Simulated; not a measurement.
# Pd3Tm, PBE: a self-consistent calculation at fixed positions

Program: an electronic-structure code (development build), plane waves with its own PAW datasets. The cell matches entry 1523655 of the Crystallography Open Database, at 1.022 times its volume per atom.

## Input

Lengths are in Å, energies in eV and positions fractional. Keys for the starting density, mixing and convergence are left out.

```yaml
crystal:
  lattice:
    - [4.076154, 0.0, 0.0]
    - [0.0, 4.076154, 0.0]
    - [0.0, 0.0, 4.076154]
  atoms:
    - { symbol: Pd, position: [0.0, 0.5, 0.5] }
    - { symbol: Pd, position: [0.5, 0.0, 0.5] }
    - { symbol: Pd, position: [0.5, 0.5, 0.0] }
    - { symbol: Tm, position: [0.0, 0.0, 0.0] }
kpoints:
  mp_grid: { grid: [5, 5, 5], shift: [0.5, 0.5, 0.5] }
magnetization:
  spin_polarized: false
scf:
  occupations: { method: fermi_dirac }
  lower_state_search: "off"
hamiltonian:
  pseudopotentials: { kind: paw }
  xc: pbe
basis:
  ecutwfc: 420
```

## Result

- Free energy: -33832.6126 eV per cell, -8458.1532 eV per atom (its zero depends on the PAW datasets)
- Energy extrapolated to zero smearing: -33832.3632 eV per cell
- Valence electrons: 77
- k-points at the start of the run: 10
- Spin: not polarised

Electrons near each atom are the smooth valence density's integral over a sphere (radii in Å: Pd 1.40, Tm 1.40). The spheres may overlap, only waves up to 11 Å⁻¹ are summed, and the values aren't ionic charges.

| Atom | Electrons |
|---|---|
| Pd 1 | 17.30 |
| Pd 2 | 17.30 |
| Pd 3 | 17.30 |
| Tm 4 | 21.05 |

Long-wave Fourier components of the smooth valence density, as its integral over the cell times exp(-iG·r), in electrons:

| h k l | d, Å | Re | Im |
|---|---|---|---|
| 0 0 1 | 4.076 | 4.14 | 0.00 |
| 0 1 0 | 4.076 | 4.14 | 0.00 |
| 1 0 0 | 4.076 | 4.14 | 0.00 |
| 0 1 1 | 2.882 | 4.09 | 0.00 |
| 0 1 -1 | 2.882 | 4.09 | 0.00 |
| 1 0 1 | 2.882 | 4.09 | 0.00 |
| 1 0 -1 | 2.882 | 4.09 | 0.00 |
| 1 1 0 | 2.882 | 4.09 | 0.00 |
| 1 -1 0 | 2.882 | 4.09 | 0.00 |
| 1 1 1 | 2.353 | 40.9 | 0.00 |
| 1 1 -1 | 2.353 | 40.9 | 0.00 |
| 1 -1 1 | 2.353 | 40.9 | 0.00 |
| 1 -1 -1 | 2.353 | 40.9 | 0.00 |
| 0 0 2 | 2.038 | 34.6 | 0.00 |

This state isn't known to be the ground state.
